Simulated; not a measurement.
# Fe2B2O6, PBEsol +U: a self-consistent calculation at fixed positions

Program: an electronic-structure code (development build), plane waves with its own PAW datasets. The cell is strained, with displaced atoms. It was generated, and needn't be a real material.

## Input

Lengths are in Å, energies in eV and positions fractional. Keys for the starting density, mixing and convergence are left out.

```yaml
crystal:
  lattice:
    - [4.591394, 0.031879, -0.037024]
    - [-2.268089, 3.955016, 0.071155]
    - [-0.057057, -2.583842, 4.910137]
  atoms:
    - { symbol: Fe, position: [0.996026, 0.99812, 0.004895], spin: 4.0 }
    - { symbol: Fe, position: [0.492958, 0.013756, 0.505816], spin: 4.0 }
    - { symbol: B, position: [0.255196, 0.495849, 0.734109] }
    - { symbol: B, position: [0.737482, 0.492868, 0.238936] }
    - { symbol: O, position: [0.56524, 0.52072, 0.750384] }
    - { symbol: O, position: [0.266219, 0.830656, 0.755124] }
    - { symbol: O, position: [0.977654, 0.220238, 0.755728] }
    - { symbol: O, position: [0.457926, 0.506043, 0.257696] }
    - { symbol: O, position: [0.750462, 0.210344, 0.240503] }
    - { symbol: O, position: [0.051495, 0.789865, 0.238281] }
kpoints:
  mp_grid: { grid: [5, 5, 4], shift: [0.5, 0.5, 0.5] }
magnetization:
  spin_polarized: true
scf:
  occupations: { method: fermi_dirac }
hamiltonian:
  pseudopotentials: { kind: paw }
  xc: pbesol
  hubbard:
    projectors: all-electron-ortho-atomic
    sites:
      - { species: Fe, l: d, u_eff: 4.62 }
      - { species: O, l: p, u_eff: 0.0 }
    v: [{ species: [Fe, O], l: [d, p], v: 1.15, r_cut: 2.336 }]
total_charge: 1
basis:
  ecutwfc: 420
```

## Result

- Free energy: -12576.1977 eV per cell, -1257.6198 eV per atom (its zero depends on the PAW datasets)
- Energy extrapolated to zero smearing: -12576.1652 eV per cell
- Valence electrons: 73
- k-points at the start of the run: 50
- Spin: collinear
- Total spin moment of the cell: about 9.0 μB

Electrons near each atom are the smooth valence density's integral over a sphere (radii in Å: Fe 1.40, B 1.15, O 0.95). The spheres may overlap, only waves up to 11 Å⁻¹ are summed, and the values aren't ionic charges. The spin moments are the program's own, from other spheres that don't overlap.

| Atom | Electrons | Spin moment, μB |
|---|---|---|
| Fe 1 | 15.57 | 3.80 |
| Fe 2 | 15.41 | 3.83 |
| B 3 | 5.18 | 0.01 |
| B 4 | 5.63 | 0.01 |
| O 5 | 5.84 | 0.08 |
| O 6 | 5.75 | 0.08 |
| O 7 | 5.84 | 0.04 |
| O 8 | 5.85 | 0.04 |
| O 9 | 5.86 | 0.04 |
| O 10 | 5.80 | 0.07 |

Long-wave Fourier components of the smooth valence density, as its integral over the cell times exp(-iG·r), in electrons:

| h k l | d, Å | Re | Im |
|---|---|---|---|
| 0 0 1 | 4.944 | 0.80 | 0.09 |
| 1 0 0 | 3.860 | -0.39 | -0.41 |
| 1 -1 0 | 3.843 | 0.27 | -2.07 |
| 0 1 -1 | 3.810 | 0.50 | 0.21 |
| 0 1 0 | 3.539 | 17.0 | -0.71 |
| 1 0 -1 | 3.521 | 17.5 | 1.94 |
| 1 -1 1 | 3.448 | 16.5 | 1.34 |
| 1 -1 -1 | 2.740 | 25.5 | 1.10 |
| 1 0 1 | 2.718 | 27.1 | 0.26 |
| 0 1 -2 | 2.675 | 25.8 | 0.73 |
| 0 0 2 | 2.472 | -5.04 | -1.72 |
| 0 1 1 | 2.407 | 0.50 | 1.71 |
| 1 0 -2 | 2.383 | -0.18 | 0.42 |
| 1 -1 2 | 2.342 | -0.79 | 0.02 |

This state isn't known to be the ground state.
